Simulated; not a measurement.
# Se4Ti5, r2SCAN: a self-consistent calculation at fixed positions

Program: an electronic-structure code (development build), plane waves with its own PAW datasets. The cell is a known structure type with other elements put in, then strained and with its atoms displaced. It was generated, and needn't be a real material.

## Input

Lengths are in Å, energies in eV and positions fractional. Keys for the starting density, mixing and convergence are left out.

```yaml
crystal:
  lattice:
    - [-0.002608, 0.004077, 3.693893]
    - [4.976936, -4.987146, 1.83794]
    - [4.966373, 4.973975, -1.844967]
  atoms:
    - { symbol: Se, position: [0.314027, 0.770395, 0.355192] }
    - { symbol: Se, position: [0.056175, 0.639972, 0.787408] }
    - { symbol: Se, position: [0.752423, 0.207863, 0.63659] }
    - { symbol: Se, position: [0.918788, 0.366013, 0.184097] }
    - { symbol: Ti, position: [0.049274, 0.960827, 0.002764] }
    - { symbol: Ti, position: [0.337744, 0.941252, 0.710408] }
    - { symbol: Ti, position: [0.359112, 0.304731, 0.913637] }
    - { symbol: Ti, position: [0.606043, 0.086424, 0.309634] }
    - { symbol: Ti, position: [0.725081, 0.669226, 0.055384] }
kpoints:
  mp_grid: { grid: [5, 3, 3], shift: [0.5, 0.5, 0.0] }
magnetization:
  spin_polarized: false
scf:
  occupations: { method: gaussian, width: 0.0802 }
  lower_state_search: "off"
hamiltonian:
  pseudopotentials: { kind: paw }
  xc: r2scan
basis:
  ecutwfc: 500
```

## Result

- Free energy: -34442.4121 eV per cell, -3826.9347 eV per atom (its zero depends on the PAW datasets)
- Energy extrapolated to zero smearing: -34442.3966 eV per cell
- Valence electrons: 124
- k-points at the start of the run: 23
- Spin: not polarised

Electrons near each atom are the smooth valence density's integral over a sphere (radii in Å: Se 1.40, Ti 1.40). The spheres may overlap, only waves up to 11 Å⁻¹ are summed, and the values aren't ionic charges.

| Atom | Electrons |
|---|---|
| Se 1 | 15.03 |
| Se 2 | 15.22 |
| Se 3 | 15.24 |
| Se 4 | 15.26 |
| Ti 5 | 10.93 |
| Ti 6 | 10.84 |
| Ti 7 | 10.82 |
| Ti 8 | 10.69 |
| Ti 9 | 10.99 |

Long-wave Fourier components of the smooth valence density, as its integral over the cell times exp(-iG·r), in electrons:

| h k l | d, Å | Re | Im |
|---|---|---|---|
| 0 1 0 | 7.048 | 7.34 | 1.02 |
| 0 0 1 | 7.029 | 14.2 | 2.48 |
| 0 1 -1 | 4.983 | -12.7 | 0.15 |
| 0 1 1 | 4.972 | -11.3 | 4.18 |
| 0 2 0 | 3.524 | -18.8 | -2.47 |
| 0 0 2 | 3.515 | -18.0 | -0.20 |
| 1 0 0 | 3.466 | 7.64 | -0.05 |
| 1 0 -1 | 3.464 | 5.86 | -4.74 |
| 1 1 -1 | 3.461 | 3.03 | -0.65 |
| 1 1 0 | 3.461 | 8.29 | -2.43 |
| 0 2 -1 | 3.153 | -4.50 | 6.03 |
| 0 1 -2 | 3.148 | 20.3 | -0.81 |
| 0 2 1 | 3.147 | 19.2 | 7.56 |
| 0 1 2 | 3.143 | -14.1 | 2.56 |

This state isn't known to be the ground state.
